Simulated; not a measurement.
# Co4W2, r2SCAN: a self-consistent calculation at fixed positions

Program: an electronic-structure code (development build), plane waves with its own PAW datasets. The cell is a known structure type with other elements put in, at an estimated volume. It was generated, and needn't be a real material.

## Input

Lengths are in Å, energies in eV and positions fractional. Keys for the starting density, mixing and convergence are left out.

```yaml
crystal:
  lattice:
    - [0.0, 3.438968, 3.438968]
    - [3.438968, 0.0, 3.438968]
    - [3.438968, 3.438968, 0.0]
  atoms:
    - { symbol: Co, position: [0.625, 0.625, 0.625] }
    - { symbol: Co, position: [0.125, 0.625, 0.625] }
    - { symbol: Co, position: [0.625, 0.625, 0.125] }
    - { symbol: Co, position: [0.625, 0.125, 0.625] }
    - { symbol: W, position: [0.0, 0.0, 0.0] }
    - { symbol: W, position: [0.25, 0.25, 0.25] }
kpoints:
  mp_grid: { grid: [5, 5, 5], shift: [0.0, 0.0, 0.0] }
magnetization:
  spin_polarized: false
scf:
  occupations: { method: fermi_dirac }
  lower_state_search: "off"
hamiltonian:
  pseudopotentials: { kind: paw }
  xc: r2scan
basis:
  ecutwfc: 500
```

## Result

- Free energy: -41318.3882 eV per cell, -6886.3980 eV per atom (its zero depends on the PAW datasets)
- Energy extrapolated to zero smearing: -41318.2092 eV per cell
- Valence electrons: 96
- k-points at the start of the run: 10
- Spin: not polarised

Electrons near each atom are the smooth valence density's integral over a sphere (radii in Å: Co 1.39, W 1.40). The spheres may overlap, only waves up to 11 Å⁻¹ are summed, and the values aren't ionic charges.

| Atom | Electrons |
|---|---|
| Co 1 | 17.06 |
| Co 2 | 17.06 |
| Co 3 | 17.06 |
| Co 4 | 17.06 |
| W 5 | 12.08 |
| W 6 | 12.08 |

Long-wave Fourier components of the smooth valence density, as its integral over the cell times exp(-iG·r), in electrons:

| h k l | d, Å | Re | Im |
|---|---|---|---|
| 0 0 1 | 3.971 | -10.6 | 10.6 |
| 0 1 0 | 3.971 | -10.6 | 10.6 |
| 1 0 0 | 3.971 | -10.6 | 10.6 |
| 1 1 1 | 3.971 | -10.6 | -10.6 |
| 0 1 -1 | 2.432 | 10.9 | 0.00 |
| 1 0 -1 | 2.432 | 10.9 | 0.00 |
| 1 1 2 | 2.432 | 10.9 | 0.00 |
| 1 2 1 | 2.432 | 10.9 | 0.00 |
| 1 -1 0 | 2.432 | 10.9 | 0.00 |
| 2 1 1 | 2.432 | 10.9 | 0.00 |
| 1 1 -1 | 2.074 | 18.0 | -18.0 |
| 1 2 0 | 2.074 | 18.0 | 18.0 |
| 2 1 0 | 2.074 | 18.0 | 18.0 |
| 2 2 1 | 2.074 | 18.0 | -18.0 |

This state isn't known to be the ground state.
